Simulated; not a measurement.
# Sb2I6, PBE: a self-consistent calculation at fixed positions

Program: an electronic-structure code (development build), plane waves with its own PAW datasets. The cell is strained, with displaced atoms. It was generated, and needn't be a real material.

## Input

Lengths are in Å, energies in eV and positions fractional. Keys for the starting density, mixing and convergence are left out.

```yaml
crystal:
  lattice:
    - [3.787964, 6.561963, -0.004185]
    - [-3.785806, 6.560717, -0.003275]
    - [-0.001567, -4.378238, 7.05784]
  atoms:
    - { symbol: Sb, position: [0.181166, 0.181355, 0.543483] }
    - { symbol: Sb, position: [0.781517, 0.784154, 0.45077] }
    - { symbol: I, position: [0.40832, 0.117039, 0.216685] }
    - { symbol: I, position: [0.757963, 0.439729, 0.247241] }
    - { symbol: I, position: [0.071529, 0.754182, 0.265728] }
    - { symbol: I, position: [0.597273, 0.911185, 0.769395] }
    - { symbol: I, position: [0.228413, 0.592266, 0.742889] }
    - { symbol: I, position: [0.945123, 0.262245, 0.803976] }
kpoints:
  mp_grid: { grid: [3, 3, 3], shift: [0.5, 0.5, 0.5] }
magnetization:
  spin_polarized: false
scf:
  occupations: { method: fermi_dirac }
  lower_state_search: "off"
hamiltonian:
  pseudopotentials: { kind: paw }
  xc: pbe
basis:
  ecutwfc: 420
```

## Result

- Free energy: -58047.5727 eV per cell, -7255.9466 eV per atom (its zero depends on the PAW datasets)
- Energy extrapolated to zero smearing: -58047.5718 eV per cell
- Valence electrons: 132
- k-points at the start of the run: 14
- Spin: not polarised

Electrons near each atom are the smooth valence density's integral over a sphere (radii in Å: Sb 1.40, I 1.40). The spheres may overlap, only waves up to 11 Å⁻¹ are summed, and the values aren't ionic charges.

| Atom | Electrons |
|---|---|
| Sb 1 | 12.74 |
| Sb 2 | 13.01 |
| I 3 | 15.00 |
| I 4 | 15.21 |
| I 5 | 15.04 |
| I 6 | 15.01 |
| I 7 | 15.04 |
| I 8 | 15.01 |

Long-wave Fourier components of the smooth valence density, as its integral over the cell times exp(-iG·r), in electrons:

| h k l | d, Å | Re | Im |
|---|---|---|---|
| 0 0 1 | 7.055 | -17.1 | -1.01 |
| 1 1 -1 | 6.269 | 9.59 | -1.48 |
| 1 0 0 | 6.265 | 13.4 | -0.07 |
| 0 1 0 | 6.264 | 4.79 | 1.49 |
| 1 0 -1 | 5.578 | -16.5 | -0.24 |
| 0 1 -1 | 5.576 | -8.24 | -10.4 |
| 1 1 0 | 5.574 | -26.6 | -2.95 |
| 1 1 -2 | 4.121 | -8.01 | -9.40 |
| 0 1 1 | 4.118 | 0.56 | -5.53 |
| 1 0 1 | 4.117 | 0.46 | 3.12 |
| 2 1 -1 | 3.788 | -12.4 | 7.08 |
| 1 2 -1 | 3.787 | -24.9 | 12.5 |
| 1 -1 0 | 3.787 | -9.79 | -2.22 |
| 1 0 -2 | 3.558 | 18.8 | -8.11 |

This state isn't known to be the ground state.
